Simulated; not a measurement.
# O3VSm, r2SCAN: a self-consistent calculation at fixed positions

Program: an electronic-structure code (development build), plane waves with its own PAW datasets. The cell matches entry 4124860 of the Crystallography Open Database, at 0.982 times its volume per atom.

## Input

Lengths are in Å, energies in eV and positions fractional. Keys for the starting density, mixing and convergence are left out.

```yaml
crystal:
  lattice:
    - [3.866309, 0.0, 0.0]
    - [0.0, 3.866309, 0.0]
    - [0.0, 0.0, 3.866309]
  atoms:
    - { symbol: O, position: [0.5, 0.5, 0.0] }
    - { symbol: O, position: [0.0, 0.5, 0.5] }
    - { symbol: O, position: [0.5, 0.0, 0.5] }
    - { symbol: V, position: [0.5, 0.5, 0.5] }
    - { symbol: Sm, position: [0.0, 0.0, 0.0] }
kpoints:
  mp_grid: { grid: [5, 5, 5], shift: [0.0, 0.0, 0.0] }
magnetization:
  spin_polarized: false
scf:
  occupations: { method: methfessel_paxton, width: 0.1185 }
hamiltonian:
  pseudopotentials: { kind: paw }
  xc: r2scan
basis:
  ecutwfc: 500
```

## Result

- Free energy: -12883.5360 eV per cell, -2576.7072 eV per atom (its zero depends on the PAW datasets)
- Energy extrapolated to zero smearing: -12883.5382 eV per cell
- Valence electrons: 47
- k-points at the start of the run: 63 (the crystal's symmetry wasn't imposed)
- Spin: not polarised

Electrons near each atom are the smooth valence density's integral over a sphere (radii in Å: O 0.95, V 1.40, Sm 1.40). The spheres may overlap, only waves up to 11 Å⁻¹ are summed, and the values aren't ionic charges.

| Atom | Electrons |
|---|---|
| O 1 | 5.77 |
| O 2 | 5.77 |
| O 3 | 5.77 |
| V 4 | 13.43 |
| Sm 5 | 13.61 |

Long-wave Fourier components of the smooth valence density, as the integral over the cell of the density times exp(-iG·r), in electrons:

| h k l | d, Å | Re | Im |
|---|---|---|---|
| 0 0 1 | 3.866 | -4.03 | 0.00 |
| 0 1 0 | 3.866 | -4.03 | 0.00 |
| 1 0 0 | 3.866 | -4.03 | 0.00 |
| 0 1 1 | 2.734 | 11.4 | 0.00 |
| 0 1 -1 | 2.734 | 11.4 | 0.00 |
| 1 0 1 | 2.734 | 11.4 | 0.00 |
| 1 0 -1 | 2.734 | 11.4 | 0.00 |
| 1 1 0 | 2.734 | 11.4 | 0.00 |
| 1 -1 0 | 2.734 | 11.4 | 0.00 |
| 1 1 1 | 2.232 | 10.3 | 0.00 |
| 1 1 -1 | 2.232 | 10.3 | 0.00 |
| 1 -1 1 | 2.232 | 10.3 | 0.00 |
| 1 -1 -1 | 2.232 | 10.3 | 0.00 |
| 0 0 2 | 1.933 | 18.9 | 0.00 |

This state isn't known to be the ground state. Spin polarisation was switched off, and a magnetic state may lie much lower.
